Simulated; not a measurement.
# Bi2Cu2O6, PBEsol: a self-consistent calculation at fixed positions

Program: an electronic-structure code (development build), plane waves with its own PAW datasets. The cell is a known structure type with other elements put in, at an estimated volume, with no exact symmetry. It was generated, and needn't be a real material.

## Input

Lengths are in Å, energies in eV and positions fractional. Keys for the starting density, mixing and convergence are left out.

```yaml
crystal:
  lattice:
    - [5.56871377, 0.0, 0.0]
    - [-4.956e-05, 3.29468655, -4.55371571]
    - [-2.78425676, 1.58848513, 4.55371571]
  atoms:
    - { symbol: Bi, position: [0.0863, 0.54186, 0.73753] }
    - { symbol: Bi, position: [0.5868, 0.0422, 0.7379] }
    - { symbol: Cu, position: [0.3075, 0.2047, 0.1768] }
    - { symbol: Cu, position: [0.8055, 0.7033, 0.179] }
    - { symbol: O, position: [0.016, 0.408, 0.206] }
    - { symbol: O, position: [0.464, 0.393, 0.041] }
    - { symbol: O, position: [0.529, 0.903, 0.064] }
    - { symbol: O, position: [0.633, 0.4, 0.663] }
    - { symbol: O, position: [0.984, 0.888, 0.652] }
    - { symbol: O, position: [0.116, 0.885, 0.204] }
kpoints:
  mp_grid: { grid: [4, 4, 5], shift: [0.5, 0.5, 0.5] }
magnetization:
  spin_polarized: false
scf:
  occupations: { method: fermi_dirac }
  lower_state_search: "off"
hamiltonian:
  pseudopotentials: { kind: paw }
  xc: pbesol
basis:
  ecutwfc: 420
```

## Result

- Free energy: -41019.4805 eV per cell, -4101.9480 eV per atom (its zero depends on the PAW datasets)
- Energy extrapolated to zero smearing: -41019.3720 eV per cell
- Valence electrons: 104
- k-points at the start of the run: 40
- Spin: not polarised

Electrons near each atom are the smooth valence density's integral over a sphere (radii in Å: Bi 1.40, Cu 1.40, O 0.95). The spheres may overlap, only waves up to 11 Å⁻¹ are summed, and the values aren't ionic charges.

| Atom | Electrons |
|---|---|
| Bi 1 | 12.69 |
| Bi 2 | 12.67 |
| Cu 3 | 18.84 |
| Cu 4 | 19.20 |
| O 5 | 5.58 |
| O 6 | 5.59 |
| O 7 | 5.58 |
| O 8 | 5.58 |
| O 9 | 5.60 |
| O 10 | 5.58 |

Long-wave Fourier components of the smooth valence density, as its integral over the cell times exp(-iG·r), in electrons:

| h k l | d, Å | Re | Im |
|---|---|---|---|
| 0 1 0 | 4.611 | -0.65 | 0.58 |
| 1 0 0 | 4.554 | 0.39 | 0.26 |
| 1 0 -1 | 4.554 | -1.10 | 0.15 |
| 0 1 -1 | 4.554 | -1.01 | -0.38 |
| 0 0 1 | 3.956 | 19.2 | -13.4 |
| 1 -1 0 | 3.956 | 8.84 | -22.0 |
| 1 1 -1 | 3.956 | -1.91 | -23.0 |
| 1 1 0 | 2.810 | -31.6 | 14.1 |
| 1 -1 -1 | 2.810 | 23.2 | 24.4 |
| 0 2 -1 | 2.810 | -6.45 | -33.0 |
| 1 -1 1 | 2.784 | -5.45 | -31.3 |
| 1 1 -2 | 2.784 | 18.9 | -26.8 |
| 2 0 -1 | 2.784 | -30.4 | -12.1 |
| 0 1 1 | 2.400 | 0.44 | -0.85 |

This state isn't known to be the ground state.
